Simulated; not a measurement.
# Ge8O16, PBE +U: a self-consistent calculation at fixed positions

Program: an electronic-structure code (development build), plane waves with its own PAW datasets. The cell is a crystal's, with a point defect. It was generated, and needn't be a real material.

## Input

Lengths are in Å, energies in eV and positions fractional. Keys for the starting density, mixing and convergence are left out.

```yaml
crystal:
  lattice:
    - [4.44554191, 4.44554191, 0.0]
    - [-4.44554191, 4.44554191, 0.0]
    - [0.0, 0.0, 5.86811532]
  atoms:
    - { symbol: Ge, position: [0.0, 0.010831628, 0.013815852] }
    - { symbol: Ge, position: [0.0, 0.010831628, 0.486184148] }
    - { symbol: Ge, position: [0.5, 0.5, 0.0] }
    - { symbol: Ge, position: [0.5, 0.5, 0.5] }
    - { symbol: Ge, position: [0.5, 0.0, 0.25] }
    - { symbol: Ge, position: [0.5, 0.0, 0.75] }
    - { symbol: Ge, position: [0.0, 0.5, 0.25] }
    - { symbol: Ge, position: [0.0, 0.483159072, 0.75] }
    - { symbol: O, position: [0.304, 0.0, 0.0] }
    - { symbol: O, position: [0.304, 0.0, 0.5] }
    - { symbol: O, position: [0.804, 0.5, 0.0] }
    - { symbol: O, position: [0.804, 0.5, 0.5] }
    - { symbol: O, position: [0.696, 0.0, 0.0] }
    - { symbol: O, position: [0.696, 0.0, 0.5] }
    - { symbol: O, position: [0.196, 0.5, 0.0] }
    - { symbol: O, position: [0.196, 0.5, 0.5] }
    - { symbol: O, position: [0.5, 0.696, 0.25] }
    - { symbol: O, position: [0.5, 0.696, 0.75] }
    - { symbol: O, position: [0.0, 0.196, 0.25] }
    - { symbol: O, position: [0.0, 0.196, 0.75] }
    - { symbol: O, position: [0.5, 0.304, 0.25] }
    - { symbol: O, position: [0.5, 0.304, 0.75] }
    - { symbol: O, position: [0.0, 0.804, 0.25] }
    - { symbol: O, position: [0.0, 0.804, 0.75], spin: 1.0 }
kpoints:
  mp_grid: { grid: [3, 3, 3], shift: [0.0, 0.0, 0.0] }
magnetization:
  spin_polarized: true
scf:
  occupations: { method: fermi_dirac }
hamiltonian:
  pseudopotentials: { kind: paw }
  xc: pbe
  hubbard:
    projectors: all-electron-ortho-atomic
    sites: [{ species: O, l: p, u_eff: 8.53 }]
basis:
  ecutwfc: 420
total_charge: 1
```

## Result

- Free energy: -43394.8494 eV per cell, -1808.1187 eV per atom (its zero depends on the PAW datasets)
- Energy extrapolated to zero smearing: -43394.8494 eV per cell
- Valence electrons: 207
- k-points at the start of the run: 8
- Spin: collinear

Electrons near each atom are the smooth valence density's integral over a sphere (radii in Å: Ge 1.40, O 0.95). The spheres may overlap, only waves up to 11 Å⁻¹ are summed, and the values aren't ionic charges. The spin moments are the program's own, from other spheres that don't overlap.

| Atom | Electrons | Spin moment, μB |
|---|---|---|
| Ge 1 | 14.07 | 0.00 |
| Ge 2 | 14.07 | 0.00 |
| Ge 3 | 13.98 | 0.00 |
| Ge 4 | 13.98 | 0.00 |
| Ge 5 | 13.97 | 0.00 |
| Ge 6 | 13.98 | 0.00 |
| Ge 7 | 13.98 | 0.00 |
| Ge 8 | 14.07 | 0.00 |
| O 9 | 5.87 | 0.01 |
| O 10 | 5.87 | 0.01 |
| O 11 | 5.87 | 0.00 |
| O 12 | 5.87 | 0.00 |
| O 13 | 5.87 | 0.01 |
| O 14 | 5.87 | 0.01 |
| O 15 | 5.87 | 0.00 |
| O 16 | 5.87 | 0.00 |
| O 17 | 5.87 | 0.00 |
| O 18 | 5.87 | 0.00 |
| O 19 | 5.96 | 0.00 |
| O 20 | 5.90 | 0.00 |
| O 21 | 5.88 | 0.00 |
| O 22 | 5.87 | 0.00 |
| O 23 | 5.88 | 0.00 |
| O 24 | 5.54 | 0.84 |

Long-wave Fourier components of the smooth valence density, as its integral over the cell times exp(-iG·r), in electrons:

| h k l | d, Å | Re | Im |
|---|---|---|---|
| 0 1 0 | 6.287 | -0.12 | -3.13 |
| 1 0 0 | 6.287 | -0.30 | 0.00 |
| 0 0 1 | 5.868 | 0.00 | -2.34 |
| 1 1 0 | 4.446 | -0.08 | -2.89 |
| 1 -1 0 | 4.446 | -0.08 | 2.89 |
| 0 1 1 | 4.290 | 1.36 | -1.95 |
| 0 1 -1 | 4.290 | -1.36 | 1.95 |
| 1 0 1 | 4.290 | 0.00 | -2.17 |
| 1 0 -1 | 4.290 | 0.00 | 2.17 |
| 1 1 1 | 3.543 | 1.23 | -1.81 |
| 1 1 -1 | 3.543 | -1.23 | 1.81 |
| 1 -1 1 | 3.543 | -1.23 | -1.81 |
| 1 -1 -1 | 3.543 | 1.23 | 1.81 |
| 0 2 0 | 3.143 | 84.6 | -0.81 |

This state isn't known to be the ground state.
